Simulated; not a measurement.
# K2ScF6Na, PBE: a self-consistent calculation at fixed positions

Program: an electronic-structure code (development build), plane waves with its own PAW datasets. The cell matches entry 4344485 of the Crystallography Open Database, at 1.017 times its volume per atom.

## Input

Lengths are in Å, energies in eV and positions fractional. Keys for the starting density, mixing and convergence are left out.

```yaml
crystal:
  lattice:
    - [0.0, 4.260331, 4.260331]
    - [4.260331, 0.0, 4.260331]
    - [4.260331, 4.260331, 0.0]
  atoms:
    - { symbol: K, position: [0.25, 0.25, 0.25] }
    - { symbol: K, position: [0.75, 0.75, 0.75] }
    - { symbol: Sc, position: [0.0, 0.0, 0.0] }
    - { symbol: F, position: [0.7658, 0.2342, 0.2342] }
    - { symbol: F, position: [0.2342, 0.7658, 0.2342] }
    - { symbol: F, position: [0.2342, 0.7658, 0.7658] }
    - { symbol: F, position: [0.7658, 0.2342, 0.7658] }
    - { symbol: F, position: [0.2342, 0.2342, 0.7658] }
    - { symbol: F, position: [0.7658, 0.7658, 0.2342] }
    - { symbol: Na, position: [0.5, 0.5, 0.5] }
kpoints:
  mp_grid: { grid: [4, 4, 4], shift: [0.0, 0.0, 0.0] }
magnetization:
  spin_polarized: false
scf:
  occupations: { method: fermi_dirac }
  lower_state_search: "off"
hamiltonian:
  pseudopotentials: { kind: paw }
  xc: pbe
basis:
  ecutwfc: 420
```

## Result

- Free energy: -11564.3862 eV per cell, -1156.4386 eV per atom (its zero depends on the PAW datasets)
- Energy extrapolated to zero smearing: -11564.3862 eV per cell
- Valence electrons: 80
- k-points at the start of the run: 8
- Spin: not polarised

Electrons near each atom are the smooth valence density's integral over a sphere (radii in Å: K 1.40, Sc 1.40, F 0.96, Na 1.40). The spheres may overlap, only waves up to 11 Å⁻¹ are summed, and the values aren't ionic charges.

| Atom | Electrons |
|---|---|
| K 1 | 7.79 |
| K 2 | 7.79 |
| Sc 3 | 10.39 |
| F 4 | 6.73 |
| F 5 | 6.73 |
| F 6 | 6.73 |
| F 7 | 6.73 |
| F 8 | 6.73 |
| F 9 | 6.73 |
| Na 10 | 8.48 |

Long-wave Fourier components of the smooth valence density, as its integral over the cell times exp(-iG·r), in electrons:

| h k l | d, Å | Re | Im |
|---|---|---|---|
| 0 0 1 | 4.919 | 4.52 | 0.00 |
| 0 1 0 | 4.919 | 4.52 | 0.00 |
| 1 0 0 | 4.919 | 4.52 | 0.00 |
| 1 1 1 | 4.919 | 4.52 | 0.00 |
| 0 1 1 | 4.260 | 15.4 | 0.00 |
| 1 0 1 | 4.260 | 15.4 | 0.00 |
| 1 1 0 | 4.260 | 15.4 | 0.00 |
| 0 1 -1 | 3.013 | 12.4 | 0.00 |
| 1 0 -1 | 3.013 | 12.4 | 0.00 |
| 1 1 2 | 3.013 | 12.4 | 0.00 |
| 1 2 1 | 3.013 | 12.4 | 0.00 |
| 1 -1 0 | 3.013 | 12.4 | 0.00 |
| 2 1 1 | 3.013 | 12.4 | 0.00 |
| 0 1 2 | 2.569 | -1.71 | 0.00 |

This state isn't known to be the ground state.
